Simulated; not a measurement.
# Se2Pd, r2SCAN: a self-consistent calculation at fixed positions

Program: an electronic-structure code (development build), plane waves with its own PAW datasets. The cell is a known structure type with other elements put in, at an estimated volume. It was generated, and needn't be a real material.

## Input

Lengths are in Å, energies in eV and positions fractional. Keys for the starting density, mixing and convergence are left out.

```yaml
crystal:
  lattice:
    - [3.756313, 0.0, 0.0]
    - [-1.878156, 3.253063, 0.0]
    - [0.0, 0.0, 5.069783]
  atoms:
    - { symbol: Se, position: [0.3333, 0.6667, 0.255] }
    - { symbol: Se, position: [0.6667, 0.3333, 0.745] }
    - { symbol: Pd, position: [0.0, 0.0, 0.0] }
kpoints:
  mp_grid: { grid: [6, 6, 4], shift: [0.0, 0.0, 0.5] }
magnetization:
  spin_polarized: false
scf:
  occupations: { method: fermi_dirac }
  lower_state_search: "off"
hamiltonian:
  pseudopotentials: { kind: paw }
  xc: r2scan
basis:
  ecutwfc: 500
```

## Result

- Free energy: -17942.9553 eV per cell, -5980.9851 eV per atom (its zero depends on the PAW datasets)
- Energy extrapolated to zero smearing: -17942.9400 eV per cell
- Valence electrons: 50
- k-points at the start of the run: 42
- Spin: not polarised

Electrons near each atom are the smooth valence density's integral over a sphere (radii in Å: Se 1.40, Pd 1.40). The spheres may overlap, only waves up to 11 Å⁻¹ are summed, and the values aren't ionic charges.

| Atom | Electrons |
|---|---|
| Se 1 | 14.97 |
| Se 2 | 14.97 |
| Pd 3 | 17.45 |

Long-wave Fourier components of the smooth valence density, as the integral over the cell of the density times exp(-iG·r), in electrons:

| h k l | d, Å | Re | Im |
|---|---|---|---|
| 0 0 1 | 5.070 | 14.3 | 0.00 |
| 0 1 0 | 3.253 | 0.94 | 0.00 |
| 1 0 0 | 3.253 | 0.94 | 0.00 |
| 1 -1 0 | 3.253 | 0.93 | 0.00 |
| 0 1 1 | 2.738 | 28.7 | 0.00 |
| 0 1 -1 | 2.738 | -6.60 | 0.00 |
| 1 0 1 | 2.738 | -6.60 | 0.00 |
| 1 0 -1 | 2.738 | 28.7 | 0.00 |
| 1 -1 1 | 2.738 | 28.7 | 0.00 |
| 1 -1 -1 | 2.738 | -6.59 | 0.00 |
| 0 0 2 | 2.535 | -9.23 | 0.00 |
| 0 1 2 | 2.000 | 14.2 | 0.00 |
| 0 1 -2 | 2.000 | 16.0 | 0.00 |
| 1 0 2 | 2.000 | 16.0 | 0.00 |

This state isn't known to be the ground state.
